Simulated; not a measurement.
# Ni4Fe8, r2SCAN: a self-consistent calculation at fixed positions

Program: an electronic-structure code (development build), plane waves with its own PAW datasets. The cell is a known structure type with other elements put in, at an estimated volume. It was generated, and needn't be a real material.

## Input

Lengths are in Å, energies in eV and positions fractional. Keys for the starting density, mixing and convergence are left out.

```yaml
crystal:
  lattice:
    - [4.430609, 0.0, 0.0]
    - [-2.215305, 3.837021, 0.0]
    - [0.0, 0.0, 7.363081]
  atoms:
    - { symbol: Ni, position: [0.33333, 0.66667, 0.56934] }
    - { symbol: Ni, position: [0.66666, 0.33333, 0.06934] }
    - { symbol: Ni, position: [0.33333, 0.66667, 0.93066] }
    - { symbol: Ni, position: [0.66667, 0.33334, 0.43066] }
    - { symbol: Fe, position: [0.0, 0.0, 0.5] }
    - { symbol: Fe, position: [0.0, 0.0, 0.0] }
    - { symbol: Fe, position: [0.17084, 0.34169, 0.25] }
    - { symbol: Fe, position: [0.82915, 0.17084, 0.75] }
    - { symbol: Fe, position: [0.65831, 0.82915, 0.25] }
    - { symbol: Fe, position: [0.82916, 0.65831, 0.75] }
    - { symbol: Fe, position: [0.17085, 0.82916, 0.25] }
    - { symbol: Fe, position: [0.34169, 0.17085, 0.75] }
kpoints:
  mp_grid: { grid: [5, 5, 3], shift: [0.0, 0.0, 0.5] }
magnetization:
  spin_polarized: false
scf:
  occupations: { method: fermi_dirac }
  lower_state_search: "off"
hamiltonian:
  pseudopotentials: { kind: paw }
  xc: r2scan
basis:
  ecutwfc: 500
```

## Result

- Free energy: -59259.1253 eV per cell, -4938.2604 eV per atom (its zero depends on the PAW datasets)
- Energy extrapolated to zero smearing: -59258.6999 eV per cell
- Valence electrons: 200
- k-points at the start of the run: 10
- Spin: not polarised

Electrons near each atom are the smooth valence density's integral over a sphere (radii in Å: Ni 1.38, Fe 1.40). The spheres may overlap, only waves up to 11 Å⁻¹ are summed, and the values aren't ionic charges.

| Atom | Electrons |
|---|---|
| Ni 1 | 17.80 |
| Ni 2 | 17.80 |
| Ni 3 | 17.80 |
| Ni 4 | 17.80 |
| Fe 5 | 16.61 |
| Fe 6 | 16.61 |
| Fe 7 | 16.76 |
| Fe 8 | 16.76 |
| Fe 9 | 16.76 |
| Fe 10 | 16.76 |
| Fe 11 | 16.76 |
| Fe 12 | 16.76 |

Long-wave Fourier components of the smooth valence density, as its integral over the cell times exp(-iG·r), in electrons:

| h k l | d, Å | Re | Im |
|---|---|---|---|
| 0 1 0 | 3.837 | 6.29 | 0.00 |
| 1 0 0 | 3.837 | 6.29 | 0.00 |
| 1 -1 0 | 3.837 | 6.29 | 0.00 |
| 0 0 2 | 3.682 | -12.5 | 0.00 |
| 0 1 1 | 3.403 | 1.44 | 0.00 |
| 0 1 -1 | 3.403 | -1.44 | 0.00 |
| 1 0 1 | 3.403 | -1.44 | 0.00 |
| 1 0 -1 | 3.403 | 1.44 | 0.00 |
| 1 -1 1 | 3.403 | 1.44 | 0.00 |
| 1 -1 -1 | 3.403 | -1.44 | 0.00 |
| 0 1 2 | 2.656 | -3.94 | 0.00 |
| 0 1 -2 | 2.656 | -3.94 | 0.00 |
| 1 0 2 | 2.656 | -3.94 | 0.00 |
| 1 0 -2 | 2.656 | -3.94 | 0.00 |

This state isn't known to be the ground state.
